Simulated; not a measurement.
# Si4Pr2, PBE: a self-consistent calculation at fixed positions

Program: an electronic-structure code (development build), plane waves with its own PAW datasets. The cell is strained, with displaced atoms. It was generated, and needn't be a real material.

## Input

Lengths are in Å, energies in eV and positions fractional. Keys for the starting density, mixing and convergence are left out.

```yaml
crystal:
  lattice:
    - [-0.048569, 4.164146, -0.057149]
    - [4.153826, -0.048569, -0.014324]
    - [2.076231, 2.151958, -6.96056]
  atoms:
    - { symbol: Si, position: [0.421359, 0.421321, 0.174636] }
    - { symbol: Si, position: [0.163303, 0.653674, 0.671428] }
    - { symbol: Si, position: [0.354794, 0.838414, 0.329134] }
    - { symbol: Si, position: [0.578677, 0.591062, 0.841761] }
    - { symbol: Pr, position: [0.986393, 0.99762, 0.994202] }
    - { symbol: Pr, position: [0.732686, 0.260505, 0.516793] }
kpoints:
  mp_grid: { grid: [5, 5, 3], shift: [0.0, 0.5, 0.0] }
magnetization:
  spin_polarized: false
scf:
  occupations: { method: fermi_dirac }
  lower_state_search: "off"
hamiltonian:
  pseudopotentials: { kind: paw }
  xc: pbe
basis:
  ecutwfc: 420
```

## Result

- Free energy: -16415.4613 eV per cell, -2735.9102 eV per atom (its zero depends on the PAW datasets)
- Energy extrapolated to zero smearing: -16415.1010 eV per cell
- Valence electrons: 42
- k-points at the start of the run: 38
- Spin: not polarised

Electrons near each atom are the smooth valence density's integral over a sphere (radii in Å: Si 1.40, Pr 1.40). The spheres may overlap, only waves up to 11 Å⁻¹ are summed, and the values aren't ionic charges.

| Atom | Electrons |
|---|---|
| Si 1 | 3.62 |
| Si 2 | 3.59 |
| Si 3 | 3.59 |
| Si 4 | 3.62 |
| Pr 5 | 10.49 |
| Pr 6 | 10.47 |

Long-wave Fourier components of the smooth valence density, as its integral over the cell times exp(-iG·r), in electrons:

| h k l | d, Å | Re | Im |
|---|---|---|---|
| 0 0 1 | 6.923 | 0.22 | 1.39 |
| 1 0 1 | 4.016 | 4.65 | -3.17 |
| 0 1 1 | 3.986 | 5.81 | 4.95 |
| 0 1 0 | 3.970 | 3.80 | -4.23 |
| 1 0 0 | 3.956 | 3.26 | 5.18 |
| 0 0 2 | 3.461 | 10.0 | -0.76 |
| 1 0 2 | 3.134 | 6.48 | 6.76 |
| 0 1 2 | 3.098 | 4.13 | -5.04 |
| 0 1 -1 | 3.076 | 5.51 | 5.81 |
| 1 0 -1 | 3.050 | 6.76 | -5.48 |
| 1 -1 0 | 2.975 | 0.09 | -0.30 |
| 1 1 1 | 2.906 | -0.04 | 0.95 |
| 1 -1 1 | 2.748 | 11.2 | 0.78 |
| 1 -1 -1 | 2.719 | 10.8 | 1.50 |

This state isn't known to be the ground state.
